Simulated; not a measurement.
# W4Te8, r2SCAN: a self-consistent calculation at fixed positions

Program: an electronic-structure code (development build), plane waves with its own PAW datasets. The cell matches entry 2310355 of the Crystallography Open Database, at 1.023 times its volume per atom.

## Input

Lengths are in Å, energies in eV and positions fractional. Keys for the starting density, mixing and convergence are left out.

```yaml
crystal:
  lattice:
    - [6.329905, 0.0, 0.0]
    - [0.0, 3.52266, 0.0]
    - [0.0, 0.0, 14.177294]
  atoms:
    - { symbol: W, position: [0.5414, 0.0, 0.9851] }
    - { symbol: W, position: [0.4586, 0.5, 0.4851] }
    - { symbol: W, position: [0.9005, 0.5, 0.0] }
    - { symbol: W, position: [0.0995, 0.0, 0.5] }
    - { symbol: Te, position: [0.2941, 0.5, 0.0965] }
    - { symbol: Te, position: [0.7059, 0.0, 0.5965] }
    - { symbol: Te, position: [0.3559, 0.0, 0.3449] }
    - { symbol: Te, position: [0.6441, 0.5, 0.8449] }
    - { symbol: Te, position: [0.8517, 0.5, 0.3893] }
    - { symbol: Te, position: [0.1483, 0.0, 0.8893] }
    - { symbol: Te, position: [0.8002, 0.0, 0.14] }
    - { symbol: Te, position: [0.1998, 0.5, 0.64] }
kpoints:
  mp_grid: { grid: [3, 5, 2], shift: [0.0, 0.0, 0.0] }
magnetization:
  spin_polarized: false
scf:
  occupations: { method: fermi_dirac, width: 0.0127 }
  lower_state_search: "off"
hamiltonian:
  pseudopotentials: { kind: paw }
  xc: r2scan
basis:
  ecutwfc: 500
```

## Result

- Free energy: -97549.1232 eV per cell, -8129.0936 eV per atom (its zero depends on the PAW datasets)
- Energy extrapolated to zero smearing: -97549.1220 eV per cell
- Valence electrons: 184
- k-points at the start of the run: 12
- Spin: not polarised

Electrons near each atom are the smooth valence density's integral over a sphere (radii in Å: W 1.40, Te 1.40). The spheres may overlap, only waves up to 11 Å⁻¹ are summed, and the values aren't ionic charges.

| Atom | Electrons |
|---|---|
| W 1 | 12.41 |
| W 2 | 12.41 |
| W 3 | 12.42 |
| W 4 | 12.42 |
| Te 5 | 14.17 |
| Te 6 | 14.17 |
| Te 7 | 14.22 |
| Te 8 | 14.22 |
| Te 9 | 14.17 |
| Te 10 | 14.17 |
| Te 11 | 14.22 |
| Te 12 | 14.22 |

Long-wave Fourier components of the smooth valence density, as its integral over the cell times exp(-iG·r), in electrons:

| h k l | d, Å | Re | Im |
|---|---|---|---|
| 0 0 2 | 7.089 | 48.0 | 4.42 |
| 1 0 0 | 6.330 | -3.25 | 0.00 |
| 1 0 1 | 5.780 | 0.72 | 9.71 |
| 1 0 -1 | 5.780 | -0.72 | 9.71 |
| 1 0 2 | 4.721 | 1.57 | -4.62 |
| 1 0 -2 | 4.721 | 1.57 | 4.62 |
| 1 0 3 | 3.787 | -0.10 | -6.26 |
| 1 0 -3 | 3.787 | 0.10 | -6.26 |
| 0 0 4 | 3.544 | -38.1 | -6.98 |
| 0 1 1 | 3.419 | 0.37 | -6.40 |
| 0 1 -1 | 3.419 | 0.37 | 6.40 |
| 2 0 0 | 3.165 | -24.6 | 0.00 |
| 1 0 4 | 3.092 | -4.97 | 12.3 |
| 1 0 -4 | 3.092 | -4.97 | -12.3 |

This state isn't known to be the ground state.
